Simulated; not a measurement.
# In4Pt6, PBE: a self-consistent calculation at fixed positions

Program: an electronic-structure code (development build), plane waves with its own PAW datasets. The cell is a known structure type with other elements put in, then strained and with its atoms displaced. It was generated, and needn't be a real material.

## Input

Lengths are in Å, energies in eV and positions fractional. Keys for the starting density, mixing and convergence are left out.

```yaml
crystal:
  lattice:
    - [0.001327, 3.603241, -0.00211]
    - [6.409707, -1.799251, -0.009388]
    - [0.801208, 0.005467, -8.833675]
  atoms:
    - { symbol: In, position: [0.217306, 0.382571, 0.861059] }
    - { symbol: In, position: [0.76801, 0.573028, 0.157442] }
    - { symbol: In, position: [0.622215, 0.220797, 0.566682] }
    - { symbol: In, position: [0.386517, 0.783726, 0.442711] }
    - { symbol: Pt, position: [0.045435, 0.056726, 0.726092] }
    - { symbol: Pt, position: [0.979592, 0.938501, 0.285478] }
    - { symbol: Pt, position: [0.813749, 0.563408, 0.657276] }
    - { symbol: Pt, position: [0.256662, 0.454102, 0.343551] }
    - { symbol: Pt, position: [0.38167, 0.7428, 0.979067] }
    - { symbol: Pt, position: [0.644682, 0.266378, 0.020944] }
kpoints:
  mp_grid: { grid: [5, 3, 2], shift: [0.0, 0.0, 0.5] }
magnetization:
  spin_polarized: false
scf:
  occupations: { method: fermi_dirac }
  lower_state_search: "off"
hamiltonian:
  pseudopotentials: { kind: paw }
  xc: pbe
basis:
  ecutwfc: 420
```

## Result

- Free energy: -97524.1049 eV per cell, -9752.4105 eV per atom (its zero depends on the PAW datasets)
- Energy extrapolated to zero smearing: -97524.0543 eV per cell
- Valence electrons: 160
- k-points at the start of the run: 15
- Spin: not polarised

Electrons near each atom are the smooth valence density's integral over a sphere (radii in Å: In 1.40, Pt 1.40). The spheres may overlap, only waves up to 11 Å⁻¹ are summed, and the values aren't ionic charges.

| Atom | Electrons |
|---|---|
| In 1 | 12.13 |
| In 2 | 12.10 |
| In 3 | 11.86 |
| In 4 | 11.97 |
| Pt 5 | 17.04 |
| Pt 6 | 16.99 |
| Pt 7 | 16.98 |
| Pt 8 | 17.15 |
| Pt 9 | 16.87 |
| Pt 10 | 17.19 |

Long-wave Fourier components of the smooth valence density, as its integral over the cell times exp(-iG·r), in electrons:

| h k l | d, Å | Re | Im |
|---|---|---|---|
| 0 0 1 | 8.832 | 0.70 | 0.10 |
| 0 1 0 | 6.383 | -16.7 | -0.46 |
| 0 1 1 | 5.415 | 9.91 | -0.62 |
| 0 1 -1 | 4.962 | -21.0 | -6.11 |
| 0 0 2 | 4.416 | -1.65 | 1.81 |
| 0 1 2 | 3.799 | -13.0 | 1.78 |
| 0 1 -2 | 3.485 | -2.88 | -2.45 |
| 1 0 0 | 3.468 | 1.84 | -1.02 |
| 1 -1 0 | 3.467 | 4.89 | -2.53 |
| 1 0 1 | 3.257 | -12.7 | 5.31 |
| 1 -1 -1 | 3.254 | -10.9 | 3.82 |
| 1 -1 1 | 3.202 | -1.08 | -0.40 |
| 1 0 -1 | 3.200 | -6.40 | -2.89 |
| 0 2 0 | 3.192 | 2.83 | 1.87 |

This state isn't known to be the ground state.
